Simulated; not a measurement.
# Bi2O4Br2Sr2, a composed functional: a self-consistent calculation at fixed positions

Program: an electronic-structure code (development build), plane waves with its own PAW datasets. The cell is a slab in vacuum. It was generated, and needn't be a real material.

## Input

Lengths are in Å, energies in eV and positions fractional. Keys for the starting density, mixing and convergence are left out.

```yaml
crystal:
  lattice:
    - [5.72298, 0.0, 0.0]
    - [2.857078, 6.366915, 0.0]
    - [0.0, 0.0, 14.519249]
  atoms:
    - { symbol: Bi, position: [0.077572, 0.79705, 0.149969] }
    - { symbol: Bi, position: [0.929928, 0.174026, 0.313862] }
    - { symbol: O, position: [0.196215, 0.012514, 0.239232] }
    - { symbol: O, position: [0.74453, 0.009203, 0.036258] }
    - { symbol: O, position: [0.725416, 0.033527, 0.240217] }
    - { symbol: O, position: [0.241058, 0.005146, 0.041338] }
    - { symbol: Br, position: [0.695266, 0.57477, 0.136374] }
    - { symbol: Br, position: [0.253574, 0.488753, 0.325728] }
    - { symbol: Sr, position: [0.389113, 0.233821, 0.164727] }
    - { symbol: Sr, position: [0.586709, 0.834978, 0.312143] }
kpoints:
  mp_grid: { grid: [4, 3, 1], shift: [0.5, 0.0, 0.0] }
magnetization:
  spin_polarized: false
scf:
  occupations: { method: gaussian, width: 0.0576 }
  lower_state_search: "off"
hamiltonian:
  pseudopotentials: { kind: paw }
  xc: { exchange: { pbe: 0.46, slater: 0.54 }, correlation: pbe }
basis:
  ecutwfc: 420
```

## Result

- Free energy: -38936.2375 eV per cell, -3893.6238 eV per atom (its zero depends on the PAW datasets)
- Energy extrapolated to zero smearing: -38936.2294 eV per cell
- Valence electrons: 88
- k-points at the start of the run: 6
- Spin: not polarised

Electrons near each atom are the smooth valence density's integral over a sphere (radii in Å: Bi 1.40, O 0.95, Br 1.40, Sr 1.40). The spheres may overlap, only waves up to 11 Å⁻¹ are summed, and the values aren't ionic charges.

| Atom | Electrons |
|---|---|
| Bi 1 | 12.59 |
| Bi 2 | 13.29 |
| O 3 | 5.83 |
| O 4 | 5.25 |
| O 5 | 5.75 |
| O 6 | 5.24 |
| Br 7 | 6.00 |
| Br 8 | 6.08 |
| Sr 9 | 8.19 |
| Sr 10 | 8.23 |

Long-wave Fourier components of the smooth valence density, as the integral over the cell of the density times exp(-iG·r), in electrons:

| h k l | d, Å | Re | Im |
|---|---|---|---|
| 0 0 1 | 14.519 | 18.1 | -67.7 |
| 0 0 2 | 7.260 | -28.7 | -12.3 |
| 0 1 0 | 6.367 | 26.2 | -0.35 |
| 0 1 1 | 5.831 | 8.74 | -11.4 |
| 0 1 -1 | 5.831 | 11.3 | 23.3 |
| 1 0 0 | 5.221 | 8.28 | -1.35 |
| 1 1 0 | 5.219 | 7.02 | 2.96 |
| 1 0 1 | 4.913 | -0.76 | -9.89 |
| 1 0 -1 | 4.913 | 1.46 | 3.85 |
| 1 1 1 | 4.911 | 2.83 | -0.35 |
| 1 1 -1 | 4.911 | -1.14 | 11.1 |
| 0 0 3 | 4.840 | 6.15 | 4.85 |
| 0 1 2 | 4.787 | 4.46 | -0.08 |
| 0 1 -2 | 4.787 | -13.8 | 7.34 |

This state isn't known to be the ground state.
